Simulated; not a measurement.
# Ru3Tb, r2SCAN0: a self-consistent calculation at fixed positions

Program: an electronic-structure code (development build), plane waves with its own PAW datasets. The cell is a known structure type with other elements put in, at an estimated volume. It was generated, and needn't be a real material.

## Input

Lengths are in Å, energies in eV and positions fractional. Keys for the starting density, mixing and convergence are left out.

```yaml
crystal:
  lattice:
    - [0.0, 3.57051743, 3.57051743]
    - [3.57051743, 0.0, 3.57051743]
    - [3.57051743, 3.57051743, 0.0]
  atoms:
    - { symbol: Ru, position: [0.5, 0.5, 0.5], spin: 2.0 }
    - { symbol: Tb, position: [0.0, 0.0, 0.0], spin: -6.0 }
    - { symbol: Ru, position: [0.25, 0.25, 0.25], spin: 2.0 }
    - { symbol: Ru, position: [0.75, 0.75, 0.75], spin: -2.0 }
kpoints:
  mp_grid: { grid: [3, 3, 3], shift: [0, 0, 0] }
magnetization:
  spin_polarized: true
scf:
  occupations: { method: fermi_dirac }
hamiltonian:
  pseudopotentials: { kind: paw }
  xc: r2scan0
basis:
  ecutwfc: 500
```

## Result

The hybrid ran on the mesh above. Its free energy and density were then corrected to a 5×5×5 mesh, by adding the change that an r2SCAN run showed between the two meshes.

- Free energy: -27619.1512 eV per cell, -6904.7878 eV per atom (its zero depends on the PAW datasets)
- Valence electrons: 67
- Spin: collinear
- Total spin moment of the cell: about -0.3 μB

Electrons near each atom are the smooth valence density's integral over a sphere (radii in Å: Ru 1.40, Tb 1.40). The spheres may overlap, only waves up to 11 Å⁻¹ are summed, and the values aren't ionic charges. The spin moments are the program's own, from other spheres that don't overlap.

| Atom | Electrons | Spin moment, μB |
|---|---|---|
| Ru 1 | 14.51 | 2.69 |
| Tb 2 | 16.60 | -6.34 |
| Ru 3 | 14.67 | 2.27 |
| Ru 4 | 14.72 | 2.04 |

Long-wave Fourier components of the smooth valence density, as its integral over the cell times exp(-iG·r), in electrons:

| h k l | d, Å | Re | Im |
|---|---|---|---|
| 0 0 1 | 4.123 | 1.96 | 0.04 |
| 0 1 0 | 4.123 | 1.96 | 0.04 |
| 1 0 0 | 4.123 | 1.96 | 0.04 |
| 1 1 1 | 4.123 | 1.96 | -0.04 |
| 0 1 1 | 3.571 | 1.80 | 0.00 |
| 1 0 1 | 3.571 | 1.75 | 0.00 |
| 1 1 0 | 3.571 | 1.75 | 0.00 |
| 0 1 -1 | 2.525 | 33.9 | 0.00 |
| 1 0 -1 | 2.525 | 33.8 | 0.00 |
| 1 1 2 | 2.525 | 33.8 | 0.00 |
| 1 2 1 | 2.525 | 33.8 | 0.00 |
| 1 -1 0 | 2.525 | 33.8 | 0.00 |
| 2 1 1 | 2.525 | 33.9 | 0.00 |
| 0 1 2 | 2.153 | 1.93 | -0.06 |

This state isn't known to be the ground state. A hybrid can settle in a wrong state on a partly filled d or f shell, so these values are doubtful.
